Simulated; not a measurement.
# B2CaAl2, r2SCAN: a self-consistent calculation at fixed positions

Program: an electronic-structure code (development build), plane waves with its own PAW datasets. The cell is a known structure type with other elements put in, at an estimated volume. It was generated, and needn't be a real material.

## Input

Lengths are in Å, energies in eV and positions fractional. Keys for the starting density, mixing and convergence are left out.

```yaml
crystal:
  lattice:
    - [0.0, 3.905041, 0.0]
    - [3.905041, 0.0, 0.0]
    - [1.952521, 1.952521, -5.027353]
  atoms:
    - { symbol: B, position: [0.38767, 0.38767, 0.22466] }
    - { symbol: B, position: [0.61233, 0.61233, 0.77534] }
    - { symbol: Ca, position: [0.0, 0.0, 0.0] }
    - { symbol: Al, position: [0.75, 0.25, 0.5] }
    - { symbol: Al, position: [0.25, 0.75, 0.5] }
kpoints:
  mp_grid: { grid: [5, 5, 4], shift: [0.5, 0.5, 0.0] }
magnetization:
  spin_polarized: false
scf:
  occupations: { method: gaussian, width: 0.0172 }
  lower_state_search: "off"
hamiltonian:
  pseudopotentials: { kind: paw }
  xc: r2scan
basis:
  ecutwfc: 500
```

## Result

- Free energy: -3215.8644 eV per cell, -643.1729 eV per atom (its zero depends on the PAW datasets)
- Energy extrapolated to zero smearing: -3215.8642 eV per cell
- Valence electrons: 22
- k-points at the start of the run: 33
- Spin: not polarised

Electrons near each atom are the smooth valence density's integral over a sphere (radii in Å: B 1.15, Ca 1.40, Al 1.40). The spheres may overlap, only waves up to 11 Å⁻¹ are summed, and the values aren't ionic charges.

| Atom | Electrons |
|---|---|
| B 1 | 2.55 |
| B 2 | 2.55 |
| Ca 3 | 8.49 |
| Al 4 | 2.26 |
| Al 5 | 2.26 |

Long-wave Fourier components of the smooth valence density, as its integral over the cell times exp(-iG·r), in electrons:

| h k l | d, Å | Re | Im |
|---|---|---|---|
| 0 0 1 | 5.027 | 5.14 | 0.00 |
| 0 1 0 | 3.640 | 3.70 | 0.00 |
| 1 0 0 | 3.640 | 3.70 | 0.00 |
| 0 1 1 | 3.640 | 3.70 | 0.00 |
| 1 0 1 | 3.640 | 3.70 | 0.00 |
| 1 1 1 | 2.761 | 6.85 | 0.00 |
| 1 -1 0 | 2.761 | 6.83 | 0.00 |
| 0 1 2 | 2.543 | 6.01 | 0.00 |
| 1 0 2 | 2.543 | 6.01 | 0.00 |
| 0 1 -1 | 2.543 | 6.00 | 0.00 |
| 1 0 -1 | 2.543 | 6.00 | 0.00 |
| 0 0 2 | 2.514 | 3.07 | 0.00 |
| 1 1 2 | 2.420 | 4.96 | 0.00 |
| 1 1 0 | 2.420 | 4.95 | 0.00 |

This state isn't known to be the ground state.
